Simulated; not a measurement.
# Lu, r2SCAN: a self-consistent calculation at fixed positions

Program: an electronic-structure code (development build), plane waves with its own PAW datasets. The system is an isolated atom, molecule or cluster in a periodic box.

## Input

Lengths are in Å, energies in eV and positions fractional. Keys for the starting density, mixing and convergence are left out.

```yaml
crystal:
  lattice:
    - [9.830809, 0.0, 0.0]
    - [0.0, 9.023707, 0.0]
    - [0.0, 0.0, 10.236061]
  atoms:
    - { symbol: Lu, position: [0.489932, 0.822605, 0.944007] }
kpoints:
  mp_grid: { grid: [1, 1, 1], shift: [0.0, 0.0, 0.0] }
magnetization:
  spin_polarized: false
scf:
  occupations: { method: fermi_dirac }
  lower_state_search: "off"
hamiltonian:
  pseudopotentials: { kind: paw }
  xc: r2scan
basis:
  ecutwfc: 500
```

## Result

- Free energy: -14739.0226 eV per cell, -14739.0226 eV per atom (its zero depends on the PAW datasets)
- Energy extrapolated to zero smearing: -14738.9007 eV per cell
- Valence electrons: 25
- k-points at the start of the run: 1
- Spin: not polarised

Electrons near each atom are the smooth valence density's integral over a sphere (radii in Å: Lu 1.40). The spheres may overlap, only waves up to 11 Å⁻¹ are summed, and the values aren't ionic charges.

| Atom | Electrons |
|---|---|
| Lu 1 | 22.69 |

Long-wave Fourier components of the smooth valence density, as its integral over the cell times exp(-iG·r), in electrons:

| h k l | d, Å | Re | Im |
|---|---|---|---|
| 0 0 1 | 10.236 | 22.4 | 8.22 |
| 1 0 0 | 9.831 | -23.7 | -1.50 |
| 0 1 0 | 9.024 | 10.4 | 21.1 |
| 1 0 1 | 7.090 | -20.9 | -9.20 |
| 1 0 -1 | 7.090 | -21.8 | 6.49 |
| 0 1 1 | 6.769 | 2.35 | 22.5 |
| 0 1 -1 | 6.769 | 16.3 | 15.6 |
| 1 1 0 | 6.648 | -8.62 | -20.8 |
| 1 -1 0 | 6.648 | -11.2 | 19.5 |
| 1 1 1 | 5.575 | -0.89 | -21.7 |
| 1 1 -1 | 5.575 | -14.7 | -16.0 |
| 1 -1 1 | 5.575 | -16.6 | 14.0 |
| 1 -1 -1 | 5.575 | -3.62 | 21.4 |
| 0 0 2 | 5.118 | 16.2 | 13.8 |

This state isn't known to be the ground state.
